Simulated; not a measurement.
# Cs2Rh2Te4, PBEsol: a self-consistent calculation at fixed positions

Program: an electronic-structure code (development build), plane waves with its own PAW datasets. The cell is a known structure type with other elements put in, at an estimated volume. It was generated, and needn't be a real material.

## Input

Lengths are in Å, energies in eV and positions fractional. Keys for the starting density, mixing and convergence are left out.

```yaml
crystal:
  lattice:
    - [2.080576, 3.60366, 0.0]
    - [-2.080576, 3.60366, 0.0]
    - [0.0, 0.0, 16.194244]
  atoms:
    - { symbol: Cs, position: [0.33333, 0.33334, 0.25] }
    - { symbol: Cs, position: [0.66666, 0.66667, 0.75] }
    - { symbol: Rh, position: [0.0, 0.0, 0.0] }
    - { symbol: Rh, position: [0.0, 0.0, 0.5] }
    - { symbol: Te, position: [0.33333, 0.33334, 0.5996] }
    - { symbol: Te, position: [0.66666, 0.66667, 0.0996] }
    - { symbol: Te, position: [0.33333, 0.33334, 0.9004] }
    - { symbol: Te, position: [0.66667, 0.66667, 0.4004] }
kpoints:
  mp_grid: { grid: [5, 5, 2], shift: [0.0, 0.0, 0.0] }
magnetization:
  spin_polarized: false
scf:
  occupations: { method: fermi_dirac }
  lower_state_search: "off"
hamiltonian:
  pseudopotentials: { kind: paw }
  xc: pbesol
basis:
  ecutwfc: 420
```

## Result

- Free energy: -51457.3122 eV per cell, -6432.1640 eV per atom (its zero depends on the PAW datasets)
- Energy extrapolated to zero smearing: -51457.2857 eV per cell
- Valence electrons: 116
- k-points at the start of the run: 10
- Spin: not polarised

Electrons near each atom are the smooth valence density's integral over a sphere (radii in Å: Cs 1.40, Rh 1.40, Te 1.40). The spheres may overlap, only waves up to 11 Å⁻¹ are summed, and the values aren't ionic charges.

| Atom | Electrons |
|---|---|
| Cs 1 | 6.75 |
| Cs 2 | 6.75 |
| Rh 3 | 15.92 |
| Rh 4 | 15.92 |
| Te 5 | 14.07 |
| Te 6 | 14.07 |
| Te 7 | 14.07 |
| Te 8 | 14.07 |

Long-wave Fourier components of the smooth valence density, as its integral over the cell times exp(-iG·r), in electrons:

| h k l | d, Å | Re | Im |
|---|---|---|---|
| 0 0 2 | 8.097 | 35.2 | 0.00 |
| 0 0 4 | 4.049 | -2.11 | 0.00 |
| 0 1 0 | 3.604 | -1.40 | 0.00 |
| 1 0 0 | 3.604 | -1.40 | 0.00 |
| 1 1 0 | 3.604 | -1.40 | 0.00 |
| 0 1 1 | 3.518 | 14.8 | 0.00 |
| 0 1 -1 | 3.518 | -14.8 | 0.00 |
| 1 0 1 | 3.518 | 14.8 | 0.00 |
| 1 0 -1 | 3.518 | -14.8 | 0.00 |
| 1 1 1 | 3.518 | -14.8 | 0.00 |
| 1 1 -1 | 3.518 | 14.8 | 0.00 |
| 0 1 2 | 3.292 | 20.2 | 0.00 |
| 0 1 -2 | 3.292 | 20.2 | 0.00 |
| 1 0 2 | 3.292 | 20.2 | 0.00 |

This state isn't known to be the ground state.
